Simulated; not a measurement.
# NbBa3Tl4Zn2, r2SCAN: a self-consistent calculation at fixed positions

Program: an electronic-structure code (development build), plane waves with its own PAW datasets. The cell is a crystal's, with a point defect. It was generated, and needn't be a real material.

## Input

Lengths are in Å, energies in eV and positions fractional. Keys for the starting density, mixing and convergence are left out.

```yaml
crystal:
  lattice:
    - [0.003216, -0.003864, 6.79056]
    - [6.871858, -3.509569, 3.400513]
    - [6.846768, 3.466528, -3.394015]
  atoms:
    - { symbol: Nb, position: [0.32248, 0.085066, 0.68716] }
    - { symbol: Ba, position: [0.735054, 0.898043, 0.364343] }
    - { symbol: Ba, position: [0.209708, 0.666015, 0.06823] }
    - { symbol: Ba, position: [0.822238, 0.345374, 0.933608] }
    - { symbol: Tl, position: [0.278307, 0.838618, 0.37722] }
    - { symbol: Tl, position: [0.690016, 0.186063, 0.582193] }
    - { symbol: Tl, position: [0.176719, 0.453103, 0.82555] }
    - { symbol: Tl, position: [0.827454, 0.578185, 0.199066] }
    - { symbol: Zn, position: [0.214545, 0.512596, 0.484097] }
    - { symbol: Zn, position: [0.767467, 0.46953, 0.546556] }
kpoints:
  mp_grid: { grid: [4, 3, 3], shift: [0.5, 0.5, 0.5] }
magnetization:
  spin_polarized: false
scf:
  occupations: { method: fermi_dirac }
  lower_state_search: "off"
hamiltonian:
  pseudopotentials: { kind: paw }
  xc: r2scan
basis:
  ecutwfc: 500
```

## Result

- Free energy: -74939.9020 eV per cell, -7493.9902 eV per atom (its zero depends on the PAW datasets)
- Energy extrapolated to zero smearing: -74939.7379 eV per cell
- Valence electrons: 119
- k-points at the start of the run: 18
- Spin: not polarised

Electrons near each atom are the smooth valence density's integral over a sphere (radii in Å: Nb 1.40, Ba 1.40, Tl 1.40, Zn 1.40). The spheres may overlap, only waves up to 11 Å⁻¹ are summed, and the values aren't ionic charges.

| Atom | Electrons |
|---|---|
| Nb 1 | 10.80 |
| Ba 2 | 7.42 |
| Ba 3 | 7.41 |
| Ba 4 | 7.40 |
| Tl 5 | 11.38 |
| Tl 6 | 11.40 |
| Tl 7 | 11.45 |
| Tl 8 | 11.44 |
| Zn 9 | 11.44 |
| Zn 10 | 11.37 |

Long-wave Fourier components of the smooth valence density, as its integral over the cell times exp(-iG·r), in electrons:

| h k l | d, Å | Re | Im |
|---|---|---|---|
| 0 1 1 | 6.859 | 24.5 | 2.74 |
| 0 1 0 | 6.231 | -24.3 | -0.78 |
| 0 0 1 | 6.200 | -25.9 | 3.60 |
| 1 1 0 | 6.088 | -6.51 | 0.43 |
| 1 0 -1 | 6.083 | 2.05 | 0.56 |
| 1 1 -1 | 4.867 | -0.33 | 2.56 |
| 1 0 0 | 4.862 | 6.52 | -3.51 |
| 1 2 0 | 3.979 | 7.57 | -2.39 |
| 1 -1 -1 | 3.973 | 10.4 | 5.93 |
| 1 0 -2 | 3.960 | -15.9 | 0.98 |
| 1 1 1 | 3.960 | -7.62 | -5.65 |
| 0 2 1 | 3.835 | -8.32 | 4.02 |
| 0 1 2 | 3.813 | -23.7 | -2.43 |
| 1 2 1 | 3.795 | -1.53 | -7.03 |

This state isn't known to be the ground state.
